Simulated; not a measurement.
# TiPt3, PBE: a self-consistent calculation at fixed positions

Program: an electronic-structure code (development build), plane waves with its own PAW datasets. The cell is strained, with displaced atoms. It was generated, and needn't be a real material.

## Input

Lengths are in Å, energies in eV and positions fractional. Keys for the starting density, mixing and convergence are left out.

```yaml
crystal:
  lattice:
    - [3.944974, -0.016865, -0.001803]
    - [-0.016865, 3.951964, 0.00637]
    - [-0.001803, 0.00637, 3.964124]
  atoms:
    - { symbol: Ti, position: [0.017615, 0.995743, 0.979645] }
    - { symbol: Pt, position: [0.996143, 0.522411, 0.518736] }
    - { symbol: Pt, position: [0.488357, 0.998495, 0.515765] }
    - { symbol: Pt, position: [0.485511, 0.504997, 0.974552] }
kpoints:
  mp_grid: { grid: [5, 5, 5], shift: [0.0, 0.5, 0.5] }
magnetization:
  spin_polarized: false
scf:
  occupations: { method: methfessel_paxton, width: 0.0518 }
  lower_state_search: "off"
hamiltonian:
  pseudopotentials: { kind: paw }
  xc: pbe
basis:
  ecutwfc: 420
```

## Result

- Free energy: -40071.8560 eV per cell, -10017.9640 eV per atom (its zero depends on the PAW datasets)
- Energy extrapolated to zero smearing: -40071.8558 eV per cell
- Valence electrons: 66
- k-points at the start of the run: 63
- Spin: not polarised

Electrons near each atom are the smooth valence density's integral over a sphere (radii in Å: Ti 1.40, Pt 1.40). The spheres may overlap, only waves up to 11 Å⁻¹ are summed, and the values aren't ionic charges.

| Atom | Electrons |
|---|---|
| Ti 1 | 11.00 |
| Pt 2 | 17.14 |
| Pt 3 | 17.14 |
| Pt 4 | 17.14 |

Long-wave Fourier components of the smooth valence density, as its integral over the cell times exp(-iG·r), in electrons:

| h k l | d, Å | Re | Im |
|---|---|---|---|
| 0 0 1 | 3.964 | -4.67 | 6.14 |
| 0 1 0 | 3.952 | -4.45 | 2.66 |
| 1 0 0 | 3.945 | -4.55 | -2.85 |
| 1 -1 0 | 2.804 | -3.30 | -2.05 |
| 0 1 1 | 2.803 | -3.62 | -1.89 |
| 1 0 -1 | 2.797 | -3.53 | -0.67 |
| 1 0 1 | 2.795 | -2.95 | -1.70 |
| 0 1 -1 | 2.794 | -3.10 | -0.12 |
| 1 1 0 | 2.780 | -3.23 | 0.37 |
| 1 -1 -1 | 2.292 | 28.6 | 1.71 |
| 1 -1 1 | 2.286 | 28.8 | 2.23 |
| 1 1 1 | 2.278 | 28.6 | 0.00 |
| 1 1 -1 | 2.274 | 28.6 | -0.53 |
| 0 0 2 | 1.982 | 22.7 | 0.45 |

This state isn't known to be the ground state.
